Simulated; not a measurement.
# LiCl, r2SCAN: a self-consistent calculation at fixed positions

Program: an electronic-structure code (development build), plane waves with its own PAW datasets. The cell is a known structure type with other elements put in, at an estimated volume, with no exact symmetry. It was generated, and needn't be a real material.

## Input

Lengths are in Å, energies in eV and positions fractional. Keys for the starting density, mixing and convergence are left out.

```yaml
crystal:
  lattice:
    - [0.00469382, 2.45548626, 2.41527743]
    - [2.45568475, 0.01276698, 2.40720326]
    - [2.47003254, 2.46176089, -0.00158182]
  atoms:
    - { symbol: Li, position: [0.995762, 0.988107, 0.020472] }
    - { symbol: Cl, position: [0.472891, 0.512728, 0.475275] }
kpoints:
  mp_grid: { grid: [6, 6, 6], shift: [0.5, 0.0, 0.5] }
magnetization:
  spin_polarized: false
scf:
  occupations: { method: fermi_dirac, width: 0.0197 }
  lower_state_search: "off"
hamiltonian:
  pseudopotentials: { kind: paw }
  xc: r2scan
basis:
  ecutwfc: 500
```

## Result

- Free energy: -1292.6885 eV per cell, -646.3443 eV per atom (its zero depends on the PAW datasets)
- Energy extrapolated to zero smearing: -1292.6885 eV per cell
- Valence electrons: 10
- k-points at the start of the run: 108
- Spin: not polarised

Electrons near each atom are the smooth valence density's integral over a sphere (radii in Å: Li 1.40, Cl 1.28). The spheres may overlap, only waves up to 11 Å⁻¹ are summed, and the values aren't ionic charges.

| Atom | Electrons |
|---|---|
| Li 1 | 2.99 |
| Cl 2 | 6.35 |

Long-wave Fourier components of the smooth valence density, as its integral over the cell times exp(-iG·r), in electrons:

| h k l | d, Å | Re | Im |
|---|---|---|---|
| 0 0 1 | 2.827 | -1.45 | -0.75 |
| 1 1 1 | 2.825 | -1.37 | -0.86 |
| 1 0 0 | 2.818 | -1.41 | -0.51 |
| 0 1 0 | 2.805 | -1.43 | 0.40 |
| 0 1 1 | 2.460 | 4.15 | 0.10 |
| 1 0 1 | 2.452 | 4.00 | 0.62 |
| 1 1 0 | 2.412 | 4.01 | 0.38 |
| 1 1 2 | 1.744 | 2.04 | 0.08 |
| 1 -1 0 | 1.730 | 2.05 | 0.11 |
| 1 0 -1 | 1.726 | 2.05 | 0.22 |
| 2 1 1 | 1.722 | 1.99 | 0.28 |
| 1 2 1 | 1.719 | 2.04 | 0.18 |
| 0 1 -1 | 1.717 | 1.99 | 0.12 |
| 0 1 2 | 1.485 | 1.03 | -0.27 |

This state isn't known to be the ground state.
